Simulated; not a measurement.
# S6O2N4, r2SCAN: a self-consistent calculation at fixed positions

Program: an electronic-structure code (development build), plane waves with its own PAW datasets. The cell is strained, with displaced atoms. It was generated, and needn't be a real material.

## Input

Lengths are in Å, energies in eV and positions fractional. Keys for the starting density, mixing and convergence are left out.

```yaml
crystal:
  lattice:
    - [3.680898, 4.519019, 0.004686]
    - [3.700101, -4.534867, 0.16757]
    - [2.842794, 0.105486, -6.436848]
  atoms:
    - { symbol: S, position: [0.442632, 0.267071, 0.796328] }
    - { symbol: S, position: [0.277507, 0.434057, 0.279901] }
    - { symbol: O, position: [0.212023, 0.171215, 0.986973] }
    - { symbol: O, position: [0.18649, 0.228689, 0.489405] }
    - { symbol: S, position: [0.448369, 0.970472, 0.667032] }
    - { symbol: S, position: [0.967442, 0.439173, 0.176276] }
    - { symbol: "N", position: [0.600078, 0.840658, 0.812279] }
    - { symbol: "N", position: [0.857503, 0.626499, 0.293665] }
    - { symbol: S, position: [0.746887, 0.978513, 0.910144] }
    - { symbol: S, position: [0.984996, 0.745574, 0.401369] }
    - { symbol: "N", position: [0.683176, 0.24565, 0.875824] }
    - { symbol: "N", position: [0.248507, 0.669534, 0.360934] }
kpoints:
  mp_grid: { grid: [4, 4, 3], shift: [0.0, 0.5, 0.5] }
magnetization:
  spin_polarized: false
scf:
  occupations: { method: fermi_dirac }
  lower_state_search: "off"
hamiltonian:
  pseudopotentials: { kind: paw }
  xc: r2scan
basis:
  ecutwfc: 500
```

## Result

- Free energy: -8102.7342 eV per cell, -675.2279 eV per atom (its zero depends on the PAW datasets)
- Energy extrapolated to zero smearing: -8102.7342 eV per cell
- Valence electrons: 68
- k-points at the start of the run: 24
- Spin: not polarised

Electrons near each atom are the smooth valence density's integral over a sphere (radii in Å: S 1.32, O 0.95, N 1.02). The spheres may overlap, only waves up to 11 Å⁻¹ are summed, and the values aren't ionic charges.

| Atom | Electrons |
|---|---|
| S 1 | 6.79 |
| S 2 | 6.70 |
| O 3 | 5.83 |
| O 4 | 5.77 |
| S 5 | 5.68 |
| S 6 | 5.80 |
| N 7 | 5.38 |
| N 8 | 5.57 |
| S 9 | 6.62 |
| S 10 | 6.93 |
| N 11 | 5.15 |
| N 12 | 5.22 |

Long-wave Fourier components of the smooth valence density, as its integral over the cell times exp(-iG·r), in electrons:

| h k l | d, Å | Re | Im |
|---|---|---|---|
| 0 0 1 | 6.498 | 1.18 | -0.84 |
| 0 1 0 | 5.494 | 0.54 | -6.05 |
| 1 0 0 | 5.401 | 0.40 | -6.41 |
| 1 0 1 | 5.032 | -12.5 | -9.83 |
| 0 1 1 | 4.955 | 13.2 | 10.3 |
| 1 -1 0 | 4.525 | 0.07 | 0.38 |
| 1 -1 1 | 3.776 | -1.81 | 1.96 |
| 0 1 -1 | 3.704 | -2.23 | -23.6 |
| 1 -1 -1 | 3.654 | 1.80 | 2.30 |
| 1 1 1 | 3.649 | 1.87 | -0.74 |
| 1 0 -1 | 3.617 | 2.51 | 24.0 |
| 1 1 0 | 3.410 | -15.3 | 4.28 |
| 1 0 2 | 3.296 | 3.24 | -8.02 |
| 0 0 2 | 3.249 | -2.75 | 15.6 |

This state isn't known to be the ground state.
